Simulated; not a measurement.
# CH2, r2SCAN: a self-consistent calculation at fixed positions

Program: an electronic-structure code (development build), plane waves with its own PAW datasets. The system is an isolated atom, molecule or cluster in a periodic box.

## Input

Lengths are in Å, energies in eV and positions fractional. Keys for the starting density, mixing and convergence are left out.

```yaml
crystal:
  lattice:
    - [8.244358, 0.0, 0.0]
    - [0.0, 9.094531, 0.0]
    - [0.0, 0.0, 9.311434]
  atoms:
    - { symbol: C, position: [0.533273414, 0.544112691, 0.531240314], spin: 2.0 }
    - { symbol: H, position: [0.466581913, 0.455887309, 0.580811051], spin: 0.0 }
    - { symbol: H, position: [0.533418087, 0.535516199, 0.419188949], spin: 0.0 }
kpoints:
  mp_grid: { grid: [1, 1, 1], shift: [0.0, 0.0, 0.0] }
magnetization:
  spin_polarized: true
scf:
  occupations: { method: gaussian, width: 0.0142 }
hamiltonian:
  pseudopotentials: { kind: paw }
  xc: r2scan
basis:
  ecutwfc: 500
```

## Result

- Free energy: -279.5862 eV per cell, -93.1954 eV per atom (its zero depends on the PAW datasets)
- Energy extrapolated to zero smearing: -279.5862 eV per cell
- Valence electrons: 6
- k-points at the start of the run: 1
- Spin: collinear
- Total spin moment of the cell: about 2.0 μB

Electrons near each atom are the smooth valence density's integral over a sphere (radii in Å: C 1.06, H 0.66). The spheres may overlap, only waves up to 11 Å⁻¹ are summed, and the values aren't ionic charges. The spin moments are the program's own, from other spheres that don't overlap.

| Atom | Electrons | Spin moment, μB |
|---|---|---|
| C 1 | 3.83 | 0.33 |
| H 2 | 0.88 | 0.01 |
| H 3 | 0.92 | 0.01 |

Long-wave Fourier components of the smooth valence density, as its integral over the cell times exp(-iG·r), in electrons:

| h k l | d, Å | Re | Im |
|---|---|---|---|
| 0 0 1 | 9.311 | -5.38 | 0.77 |
| 0 1 0 | 9.095 | -5.44 | 1.03 |
| 1 0 0 | 8.244 | -5.43 | 0.80 |
| 0 1 1 | 6.506 | 4.89 | -1.64 |
| 0 1 -1 | 6.506 | 4.87 | -0.26 |
| 1 0 1 | 6.173 | 4.89 | -1.42 |
| 1 0 -1 | 6.173 | 4.86 | -0.04 |
| 1 1 0 | 6.108 | 4.68 | -1.65 |
| 1 -1 0 | 6.108 | 5.19 | 0.20 |
| 1 1 1 | 5.107 | -4.24 | 2.11 |
| 1 1 -1 | 5.107 | -4.16 | 0.93 |
| 1 -1 1 | 5.107 | -4.67 | 0.46 |
| 1 -1 -1 | 5.107 | -4.65 | -0.84 |
| 0 0 2 | 4.656 | 3.84 | -1.22 |

This state isn't known to be the ground state.
